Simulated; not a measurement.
# Sr4Ag3PtAs4, a composed functional: a self-consistent calculation at fixed positions

Program: an electronic-structure code (development build), plane waves with its own PAW datasets. The cell is a crystal's, with a point defect. It was generated, and needn't be a real material.

## Input

Lengths are in Å, energies in eV and positions fractional. Keys for the starting density, mixing and convergence are left out.

```yaml
crystal:
  lattice:
    - [6.93435, 3.943288, -0.040276]
    - [-2.323539, 3.964227, 0.022147]
    - [4.571808, 0.003358, 8.387142]
  atoms:
    - { symbol: Sr, position: [0.048068, 0.002422, 0.974203] }
    - { symbol: Sr, position: [0.498788, 0.529633, 0.001175] }
    - { symbol: Sr, position: [0.245396, 0.727888, 0.509455] }
    - { symbol: Sr, position: [0.789777, 0.235421, 0.492025] }
    - { symbol: Ag, position: [0.310151, 0.370301, 0.732626] }
    - { symbol: Ag, position: [0.797541, 0.960465, 0.744575] }
    - { symbol: Pt, position: [0.227185, 0.080916, 0.238347] }
    - { symbol: Ag, position: [0.703884, 0.675787, 0.252753] }
    - { symbol: As, position: [0.993623, 0.612416, 0.278302] }
    - { symbol: As, position: [0.534035, 0.12902, 0.297187] }
    - { symbol: As, position: [0.512849, 0.870574, 0.71953] }
    - { symbol: As, position: [0.988705, 0.37893, 0.735147] }
kpoints:
  mp_grid: { grid: [3, 4, 2], shift: [0.5, 0.5, 0.5] }
magnetization:
  spin_polarized: false
scf:
  occupations: { method: fermi_dirac, width: 0.0138 }
  lower_state_search: "off"
hamiltonian:
  pseudopotentials: { kind: paw }
  xc:
    exchange: { pbe: { weight: 1.0, kappa: 0.974, mu: 0.2415 } }
    correlation: lda
basis:
  ecutwfc: 420
```

## Result

- Free energy: -69691.0544 eV per cell, -5807.5879 eV per atom (its zero depends on the PAW datasets)
- Energy extrapolated to zero smearing: -69691.0527 eV per cell
- Valence electrons: 175
- k-points at the start of the run: 12
- Spin: not polarised

Electrons near each atom are the smooth valence density's integral over a sphere (radii in Å: Sr 1.40, Ag 1.40, Pt 1.40, As 1.40). The spheres may overlap, only waves up to 11 Å⁻¹ are summed, and the values aren't ionic charges.

| Atom | Electrons |
|---|---|
| Sr 1 | 7.99 |
| Sr 2 | 8.00 |
| Sr 3 | 8.05 |
| Sr 4 | 8.11 |
| Ag 5 | 18.16 |
| Ag 6 | 18.29 |
| Pt 7 | 16.88 |
| Ag 8 | 18.28 |
| As 9 | 14.12 |
| As 10 | 14.16 |
| As 11 | 14.20 |
| As 12 | 14.24 |

Long-wave Fourier components of the smooth valence density, as its integral over the cell times exp(-iG·r), in electrons:

| h k l | d, Å | Re | Im |
|---|---|---|---|
| 0 0 1 | 8.418 | -12.5 | 2.98 |
| 1 0 0 | 7.236 | -1.73 | 3.77 |
| 1 0 1 | 7.180 | 3.45 | -1.66 |
| 1 0 -1 | 4.611 | -1.53 | -5.16 |
| 1 0 2 | 4.568 | -4.25 | -5.61 |
| 0 1 0 | 4.443 | 8.33 | 0.06 |
| 0 1 -1 | 4.422 | -12.3 | 1.22 |
| 0 0 2 | 4.209 | -78.6 | 0.14 |
| 1 -1 1 | 4.004 | -33.4 | -3.16 |
| 2 0 1 | 3.988 | -18.6 | -1.65 |
| 1 1 0 | 3.959 | -29.8 | 3.31 |
| 1 -1 0 | 3.635 | 8.73 | 8.83 |
| 2 0 0 | 3.618 | -2.48 | 1.70 |
| 1 -1 2 | 3.597 | 0.48 | -11.6 |

This state isn't known to be the ground state.
